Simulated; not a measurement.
# Ni3Mo, PBE: a self-consistent calculation at fixed positions

Program: an electronic-structure code (development build), plane waves with its own PAW datasets. The cell is a known structure type with other elements put in, then strained and with its atoms displaced. It was generated, and needn't be a real material.

## Input

Lengths are in Å, energies in eV and positions fractional. Keys for the starting density, mixing and convergence are left out.

```yaml
crystal:
  lattice:
    - [3.704253, 0.034198, 0.022634]
    - [0.034198, 3.68579, -0.007177]
    - [0.022634, -0.007177, 3.65304]
  atoms:
    - { symbol: Ni, position: [0.02174, 0.556975, 0.46296] }
    - { symbol: Ni, position: [0.486487, 0.083512, 0.42781] }
    - { symbol: Ni, position: [0.592037, 0.475613, 0.094003] }
    - { symbol: Mo, position: [0.062975, 0.939241, 0.978094] }
kpoints:
  mp_grid: { grid: [5, 5, 5], shift: [0.0, 0.5, 0.5] }
magnetization:
  spin_polarized: false
scf:
  occupations: { method: fermi_dirac }
  lower_state_search: "off"
hamiltonian:
  pseudopotentials: { kind: paw }
  xc: pbe
basis:
  ecutwfc: 420
```

## Result

- Free energy: -22472.4711 eV per cell, -5618.1178 eV per atom (its zero depends on the PAW datasets)
- Energy extrapolated to zero smearing: -22472.3701 eV per cell
- Valence electrons: 68
- k-points at the start of the run: 63
- Spin: not polarised

Electrons near each atom are the smooth valence density's integral over a sphere (radii in Å: Ni 1.38, Mo 1.40). The spheres may overlap, only waves up to 11 Å⁻¹ are summed, and the values aren't ionic charges.

| Atom | Electrons |
|---|---|
| Ni 1 | 18.30 |
| Ni 2 | 18.41 |
| Ni 3 | 18.55 |
| Mo 4 | 12.84 |

Long-wave Fourier components of the smooth valence density, as the integral over the cell of the density times exp(-iG·r), in electrons:

| h k l | d, Å | Re | Im |
|---|---|---|---|
| 1 0 0 | 3.704 | -3.96 | 1.25 |
| 0 1 0 | 3.685 | -7.13 | -1.02 |
| 0 0 1 | 3.653 | -6.28 | -16.9 |
| 1 1 0 | 2.637 | -4.48 | 6.11 |
| 1 0 1 | 2.617 | -0.34 | 15.2 |
| 0 1 -1 | 2.600 | 0.47 | -3.51 |
| 0 1 1 | 2.589 | -5.85 | 7.80 |
| 1 -1 0 | 2.588 | -8.60 | -23.0 |
| 1 0 -1 | 2.585 | -6.99 | -3.37 |
| 1 1 1 | 2.144 | 32.3 | -11.4 |
| 1 1 -1 | 2.132 | 30.7 | -14.8 |
| 1 -1 1 | 2.123 | 21.6 | 0.92 |
| 1 -1 -1 | 2.101 | 35.2 | -3.74 |
| 2 0 0 | 1.852 | 25.6 | -12.6 |

This state isn't known to be the ground state. Spin polarisation was switched off, and a magnetic state may lie much lower.
